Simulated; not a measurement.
# Sn6Ti10, a composed functional: a self-consistent calculation at fixed positions

Program: an electronic-structure code (development build), plane waves with its own PAW datasets. The cell matches entry 1541129 of the Crystallography Open Database, at 1.026 times its volume per atom.

## Input

Lengths are in Å, energies in eV and positions fractional. Keys for the starting density, mixing and convergence are left out.

```yaml
crystal:
  lattice:
    - [8.116791, 0.0, 0.0]
    - [-4.058395, 7.029348, 0.0]
    - [0.0, 0.0, 5.499935]
  atoms:
    - { symbol: Sn, position: [0.6, 0.0, 0.25] }
    - { symbol: Sn, position: [0.6, 0.6, 0.75] }
    - { symbol: Sn, position: [0.0, 0.6, 0.25] }
    - { symbol: Sn, position: [0.4, 0.0, 0.75] }
    - { symbol: Sn, position: [0.4, 0.4, 0.25] }
    - { symbol: Sn, position: [0.0, 0.4, 0.75] }
    - { symbol: Ti, position: [0.3333, 0.6667, 0.0] }
    - { symbol: Ti, position: [0.6666, 0.3333, 0.5] }
    - { symbol: Ti, position: [0.6667, 0.3333, 0.0] }
    - { symbol: Ti, position: [0.3334, 0.6667, 0.5] }
    - { symbol: Ti, position: [0.23, 0.0, 0.25] }
    - { symbol: Ti, position: [0.23, 0.23, 0.75] }
    - { symbol: Ti, position: [0.0, 0.23, 0.25] }
    - { symbol: Ti, position: [0.77, 0.0, 0.75] }
    - { symbol: Ti, position: [0.77, 0.77, 0.25] }
    - { symbol: Ti, position: [0.0, 0.77, 0.75] }
kpoints:
  mp_grid: { grid: [3, 3, 4], shift: [0.0, 0.0, 0.5] }
magnetization:
  spin_polarized: false
scf:
  occupations: { method: fermi_dirac }
  lower_state_search: "off"
hamiltonian:
  pseudopotentials: { kind: paw }
  xc: { exchange: rpbe, correlation: lda }
basis:
  ecutwfc: 420
```

## Result

- Free energy: -61811.3326 eV per cell, -3863.2083 eV per atom (its zero depends on the PAW datasets)
- Energy extrapolated to zero smearing: -61811.0454 eV per cell
- Valence electrons: 204
- k-points at the start of the run: 12
- Spin: not polarised

Electrons near each atom are the smooth valence density's integral over a sphere (radii in Å: Sn 1.40, Ti 1.40). The spheres may overlap, only waves up to 11 Å⁻¹ are summed, and the values aren't ionic charges.

| Atom | Electrons |
|---|---|
| Sn 1 | 12.58 |
| Sn 2 | 12.58 |
| Sn 3 | 12.58 |
| Sn 4 | 12.58 |
| Sn 5 | 12.58 |
| Sn 6 | 12.58 |
| Ti 7 | 10.99 |
| Ti 8 | 10.99 |
| Ti 9 | 10.99 |
| Ti 10 | 10.99 |
| Ti 11 | 10.68 |
| Ti 12 | 10.69 |
| Ti 13 | 10.69 |
| Ti 14 | 10.68 |
| Ti 15 | 10.69 |
| Ti 16 | 10.69 |

Long-wave Fourier components of the smooth valence density, as its integral over the cell times exp(-iG·r), in electrons:

| h k l | d, Å | Re | Im |
|---|---|---|---|
| 0 1 0 | 7.029 | -10.0 | 0.00 |
| 1 0 0 | 7.029 | -10.0 | 0.00 |
| 1 -1 0 | 7.029 | -10.0 | 0.00 |
| 1 1 0 | 4.058 | -3.48 | 0.00 |
| 1 -2 0 | 4.058 | -3.48 | 0.00 |
| 2 -1 0 | 4.058 | -3.48 | 0.00 |
| 0 2 0 | 3.515 | -1.92 | 0.00 |
| 2 0 0 | 3.515 | -1.90 | 0.00 |
| 2 -2 0 | 3.515 | -1.90 | 0.00 |
| 1 1 1 | 3.266 | 10.5 | 0.00 |
| 1 1 -1 | 3.266 | -10.5 | 0.00 |
| 1 -2 1 | 3.266 | 10.5 | 0.00 |
| 1 -2 -1 | 3.266 | -10.5 | 0.00 |
| 2 -1 1 | 3.266 | -10.5 | 0.00 |

This state isn't known to be the ground state.
